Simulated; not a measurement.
# Ag3SI, PBE: a self-consistent calculation at fixed positions

Program: an electronic-structure code (development build), plane waves with its own PAW datasets. The cell is strained, with displaced atoms. It was generated, and needn't be a real material.

## Input

Lengths are in Å, energies in eV and positions fractional. Keys for the starting density, mixing and convergence are left out.

```yaml
crystal:
  lattice:
    - [4.876962, -0.001162, -0.006347]
    - [-0.001162, 4.915642, 0.015891]
    - [-0.006347, 0.015891, 4.865255]
  atoms:
    - { symbol: Ag, position: [0.464309, 0.502353, 0.99541] }
    - { symbol: Ag, position: [0.98849, 0.514469, 0.497916] }
    - { symbol: Ag, position: [0.512822, 0.008451, 0.506262] }
    - { symbol: S, position: [0.495915, 0.50068, 0.502588] }
    - { symbol: I, position: [0.995997, 0.023514, 0.008427] }
kpoints:
  mp_grid: { grid: [4, 4, 4], shift: [0.0, 0.0, 0.5] }
magnetization:
  spin_polarized: false
scf:
  occupations: { method: fermi_dirac }
  lower_state_search: "off"
hamiltonian:
  pseudopotentials: { kind: paw }
  xc: pbe
basis:
  ecutwfc: 420
```

## Result

- Free energy: -31186.7448 eV per cell, -6237.3490 eV per atom (its zero depends on the PAW datasets)
- Energy extrapolated to zero smearing: -31186.7446 eV per cell
- Valence electrons: 80
- k-points at the start of the run: 32
- Spin: not polarised

Electrons near each atom are the smooth valence density's integral over a sphere (radii in Å: Ag 1.40, S 1.32, I 1.40). The spheres may overlap, only waves up to 11 Å⁻¹ are summed, and the values aren't ionic charges.

| Atom | Electrons |
|---|---|
| Ag 1 | 18.00 |
| Ag 2 | 18.00 |
| Ag 3 | 17.98 |
| S 4 | 5.59 |
| I 5 | 15.06 |

Long-wave Fourier components of the smooth valence density, as its integral over the cell times exp(-iG·r), in electrons:

| h k l | d, Å | Re | Im |
|---|---|---|---|
| 0 1 0 | 4.916 | -6.84 | -1.16 |
| 1 0 0 | 4.877 | -6.32 | -0.88 |
| 0 0 1 | 4.865 | -6.73 | 0.23 |
| 0 1 1 | 3.469 | 0.51 | -2.32 |
| 1 -1 0 | 3.463 | 0.33 | 3.44 |
| 1 1 0 | 3.461 | 0.44 | 3.67 |
| 1 0 -1 | 3.449 | 0.93 | -3.05 |
| 0 1 -1 | 3.447 | 0.57 | -1.66 |
| 1 0 1 | 3.440 | 1.07 | -6.57 |
| 1 -1 -1 | 2.830 | 42.9 | 6.52 |
| 1 1 1 | 2.824 | 42.8 | -0.97 |
| 1 1 -1 | 2.817 | 43.1 | -0.11 |
| 1 -1 1 | 2.813 | 42.6 | 5.61 |
| 0 2 0 | 2.458 | 41.4 | -5.82 |

This state isn't known to be the ground state.
